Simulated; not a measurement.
# Nd2Y2Hg2, PBE: a self-consistent calculation at fixed positions

Program: an electronic-structure code (development build), plane waves with its own PAW datasets. The cell is disordered. It was generated, and needn't be a real material.

## Input

Lengths are in Å, energies in eV and positions fractional. Keys for the starting density, mixing and convergence are left out.

```yaml
crystal:
  lattice:
    - [5.435875, -0.050728, 0.554685]
    - [0.501237, 5.102802, -0.789546]
    - [-0.1733, 0.378458, 5.14982]
  atoms:
    - { symbol: Nd, position: [0.026593, 0.731253, 0.63005] }
    - { symbol: Nd, position: [0.368772, 0.781658, 0.091486] }
    - { symbol: "Y", position: [0.399871, 0.145981, 0.590945] }
    - { symbol: "Y", position: [0.036891, 0.288631, 0.196517] }
    - { symbol: Hg, position: [0.711835, 0.407924, 0.858017] }
    - { symbol: Hg, position: [0.859981, 0.807191, 0.150381] }
kpoints:
  mp_grid: { grid: [4, 4, 4], shift: [0.0, 0.5, 0.5] }
magnetization:
  spin_polarized: false
scf:
  occupations: { method: fermi_dirac }
  lower_state_search: "off"
hamiltonian:
  pseudopotentials: { kind: paw }
  xc: pbe
basis:
  ecutwfc: 420
```

## Result

- Free energy: -49978.9998 eV per cell, -8329.8333 eV per atom (its zero depends on the PAW datasets)
- Energy extrapolated to zero smearing: -49978.4743 eV per cell
- Valence electrons: 90
- k-points at the start of the run: 32
- Spin: not polarised

Electrons near each atom are the smooth valence density's integral over a sphere (radii in Å: Nd 1.40, Y 1.40, Hg 1.40). The spheres may overlap, only waves up to 11 Å⁻¹ are summed, and the values aren't ionic charges.

| Atom | Electrons |
|---|---|
| Nd 1 | 11.89 |
| Nd 2 | 11.93 |
| Y 3 | 9.10 |
| Y 4 | 9.23 |
| Hg 5 | 18.99 |
| Hg 6 | 19.16 |

Long-wave Fourier components of the smooth valence density, as its integral over the cell times exp(-iG·r), in electrons:

| h k l | d, Å | Re | Im |
|---|---|---|---|
| 1 0 0 | 5.436 | 11.6 | 13.1 |
| 0 1 0 | 5.154 | -4.30 | 12.7 |
| 0 0 1 | 5.135 | 17.8 | -1.92 |
| 1 1 0 | 3.894 | -0.57 | 0.21 |
| 1 0 1 | 3.878 | -4.27 | 4.02 |
| 0 1 -1 | 3.809 | -19.1 | 18.2 |
| 1 -1 0 | 3.603 | -0.57 | -21.6 |
| 1 0 -1 | 3.603 | 3.06 | 23.6 |
| 0 1 1 | 3.487 | 5.94 | -5.14 |
| 1 1 -1 | 3.124 | 6.44 | -21.3 |
| 1 -1 1 | 3.116 | 21.8 | -7.66 |
| 1 1 1 | 3.082 | 11.3 | -1.04 |
| 1 -1 -1 | 2.808 | -17.6 | 13.5 |
| 2 0 0 | 2.718 | -1.60 | 12.0 |

This state isn't known to be the ground state.
